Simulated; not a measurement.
# LaS2Rb, r2SCAN: a self-consistent calculation at fixed positions

Program: an electronic-structure code (development build), plane waves with its own PAW datasets. The cell is disordered. It was generated, and needn't be a real material.

## Input

Lengths are in Å, energies in eV and positions fractional. Keys for the starting density, mixing and convergence are left out.

```yaml
crystal:
  lattice:
    - [5.212907, 0.454687, 0.364237]
    - [-0.222417, 4.802746, 0.125751]
    - [0.118315, 0.370681, 5.090646]
  atoms:
    - { symbol: La, position: [0.433559, 0.832472, 0.473625] }
    - { symbol: S, position: [0.107199, 0.861808, 0.013414] }
    - { symbol: S, position: [0.935013, 0.132718, 0.466656] }
    - { symbol: Rb, position: [0.701704, 0.362933, 0.972069] }
kpoints:
  mp_grid: { grid: [4, 4, 4], shift: [0.5, 0.5, 0.0] }
magnetization:
  spin_polarized: false
scf:
  occupations: { method: gaussian, width: 0.0308 }
  lower_state_search: "off"
hamiltonian:
  pseudopotentials: { kind: paw }
  xc: r2scan
basis:
  ecutwfc: 500
```

## Result

- Free energy: -11358.2150 eV per cell, -2839.5538 eV per atom (its zero depends on the PAW datasets)
- Energy extrapolated to zero smearing: -11358.2150 eV per cell
- Valence electrons: 32
- k-points at the start of the run: 32
- Spin: not polarised

Electrons near each atom are the smooth valence density's integral over a sphere (radii in Å: La 1.40, S 1.32, Rb 1.40). The spheres may overlap, only waves up to 11 Å⁻¹ are summed, and the values aren't ionic charges.

| Atom | Electrons |
|---|---|
| La 1 | 8.08 |
| S 2 | 5.21 |
| S 3 | 5.28 |
| Rb 4 | 7.52 |

Long-wave Fourier components of the smooth valence density, as its integral over the cell times exp(-iG·r), in electrons:

| h k l | d, Å | Re | Im |
|---|---|---|---|
| 1 0 0 | 5.217 | -0.39 | 2.22 |
| 0 0 1 | 5.058 | -0.45 | -1.37 |
| 0 1 0 | 4.784 | 5.31 | 1.30 |
| 1 0 1 | 3.817 | 1.72 | 2.88 |
| 0 1 1 | 3.651 | -4.92 | -4.71 |
| 1 1 0 | 3.586 | 10.8 | -7.92 |
| 1 0 -1 | 3.470 | 3.53 | 3.40 |
| 1 -1 0 | 3.469 | -5.67 | -1.34 |
| 0 1 -1 | 3.324 | -6.48 | -1.36 |
| 1 1 1 | 3.132 | 4.06 | 4.21 |
| 1 -1 -1 | 2.868 | -0.99 | -10.2 |
| 1 -1 1 | 2.854 | 1.49 | -10.1 |
| 1 1 -1 | 2.754 | 4.36 | 3.21 |
| 2 0 0 | 2.608 | 0.79 | -0.15 |

This state isn't known to be the ground state.
